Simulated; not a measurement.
# CoS4Mo2, LDA with spin-orbit coupling: a self-consistent calculation at fixed positions

Program: an electronic-structure code (development build), plane waves with its own PAW datasets. The cell is strained, with displaced atoms. It was generated, and needn't be a real material.

## Input

Lengths are in Å, energies in eV and positions fractional. Keys for the starting density, mixing and convergence are left out.

```yaml
crystal:
  lattice:
    - [-0.052912, 3.215334, -0.007977]
    - [3.761507, -1.679889, 5.202351]
    - [2.930643, -0.033464, -5.233199]
  atoms:
    - { symbol: Co, position: [0.964251, 0.038111, 0.037854], spin: 3, spin_axis: [-0.01645, 0.99986, -0.00248] }
    - { symbol: S, position: [0.438623, 0.747761, 0.04803] }
    - { symbol: S, position: [0.639672, 0.272517, 0.004379] }
    - { symbol: S, position: [0.067799, 0.217084, 0.480786] }
    - { symbol: S, position: [0.877174, 0.77385, 0.5656] }
    - { symbol: Mo, position: [0.319316, 0.514827, 0.34121], spin: 2, spin_axis: [-0.01645, 0.99986, -0.00248] }
    - { symbol: Mo, position: [0.708514, 0.517214, 0.751659], spin: 2, spin_axis: [-0.01645, 0.99986, -0.00248] }
kpoints:
  mp_grid: { grid: [6, 3, 4], shift: [0.0, 0.5, 0.0] }
magnetization:
  noncollinear: true
  spin_orbit: true
scf:
  occupations: { method: cold, width: 0.2036 }
hamiltonian:
  pseudopotentials: { kind: paw_fr }
  xc: lda
basis:
  ecutwfc: 420
```

## Result

- Free energy: -18232.5188 eV per cell, -2604.6455 eV per atom (its zero depends on the PAW datasets)
- Energy extrapolated to zero smearing: -18232.5211 eV per cell
- Valence electrons: 69
- k-points at the start of the run: 72
- Spin: spinor wavefunctions, with every site's spin moment under 0.01 μB

Electrons near each atom are the smooth valence density's integral over a sphere (radii in Å: Co 1.39, S 1.32, Mo 1.40). The spheres may overlap, only waves up to 11 Å⁻¹ are summed, and the values aren't ionic charges.

| Atom | Electrons |
|---|---|
| Co 1 | 16.96 |
| S 2 | 5.61 |
| S 3 | 5.55 |
| S 4 | 5.43 |
| S 5 | 5.76 |
| Mo 6 | 13.06 |
| Mo 7 | 12.99 |

Long-wave Fourier components of the smooth valence density, as its integral over the cell times exp(-iG·r), in electrons:

| h k l | d, Å | Re | Im |
|---|---|---|---|
| 0 1 0 | 5.797 | -7.21 | -1.25 |
| 0 0 1 | 5.433 | 8.96 | -1.97 |
| 0 1 -1 | 5.218 | 20.4 | 1.15 |
| 0 1 1 | 3.323 | 13.8 | -7.63 |
| 0 2 -1 | 3.177 | 7.86 | -2.62 |
| 1 -1 0 | 3.122 | 18.1 | 6.94 |
| 1 0 0 | 3.073 | 7.10 | 5.18 |
| 0 1 -2 | 2.995 | 20.2 | 7.95 |
| 0 2 0 | 2.898 | 16.2 | -8.44 |
| 1 0 -1 | 2.844 | 18.9 | 7.78 |
| 1 -1 1 | 2.821 | 18.9 | 0.28 |
| 0 0 2 | 2.716 | 8.41 | -1.44 |
| 0 2 -2 | 2.609 | -5.52 | -6.18 |
| 1 -1 -1 | 2.606 | -9.30 | 2.71 |

This state isn't known to be the ground state.
